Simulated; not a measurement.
# Ba2H, r2SCAN: a self-consistent calculation at fixed positions

Program: an electronic-structure code (development build), plane waves with its own PAW datasets. The cell is a known structure type with other elements put in, at an estimated volume. It was generated, and needn't be a real material.

## Input

Lengths are in Å, energies in eV and positions fractional. Keys for the starting density, mixing and convergence are left out.

```yaml
crystal:
  lattice:
    - [0.0, 3.929685, 0.0]
    - [3.929685, 0.0, 0.0]
    - [1.964843, 1.964843, -7.106181]
  atoms:
    - { symbol: Ba, position: [0.37, 0.37, 0.26] }
    - { symbol: Ba, position: [0.63, 0.63, 0.74] }
    - { symbol: H, position: [0.0, 0.0, 0.0] }
kpoints:
  mp_grid: { grid: [5, 5, 3], shift: [0.0, 0.0, 0.0] }
magnetization:
  spin_polarized: false
scf:
  occupations: { method: methfessel_paxton, width: 0.0911 }
  lower_state_search: "off"
hamiltonian:
  pseudopotentials: { kind: paw }
  xc: r2scan
basis:
  ecutwfc: 500
```

## Result

- Free energy: -11944.7381 eV per cell, -3981.5794 eV per atom (its zero depends on the PAW datasets)
- Energy extrapolated to zero smearing: -11944.7382 eV per cell
- Valence electrons: 21
- k-points at the start of the run: 24
- Spin: not polarised

Electrons near each atom are the smooth valence density's integral over a sphere (radii in Å: Ba 1.40, H 0.66). The spheres may overlap, only waves up to 11 Å⁻¹ are summed, and the values aren't ionic charges.

| Atom | Electrons |
|---|---|
| Ba 1 | 7.36 |
| Ba 2 | 7.36 |
| H 3 | 0.55 |

Long-wave Fourier components of the smooth valence density, as its integral over the cell times exp(-iG·r), in electrons:

| h k l | d, Å | Re | Im |
|---|---|---|---|
| 0 0 1 | 7.106 | -0.13 | 0.00 |
| 0 1 0 | 3.788 | -5.64 | 0.00 |
| 0 1 1 | 3.788 | -5.64 | 0.00 |
| 1 0 0 | 3.788 | -5.64 | 0.00 |
| 1 0 1 | 3.788 | -5.64 | 0.00 |
| 0 0 2 | 3.553 | -7.68 | 0.00 |
| 0 1 2 | 3.025 | 5.95 | 0.00 |
| 0 1 -1 | 3.025 | 5.95 | 0.00 |
| 1 0 2 | 3.025 | 5.95 | 0.00 |
| 1 0 -1 | 3.025 | 5.95 | 0.00 |
| 1 1 1 | 2.779 | 6.65 | 0.00 |
| 1 -1 0 | 2.779 | 6.67 | 0.00 |
| 1 1 0 | 2.588 | 0.36 | 0.00 |
| 1 -1 1 | 2.588 | 0.36 | 0.00 |

This state isn't known to be the ground state.
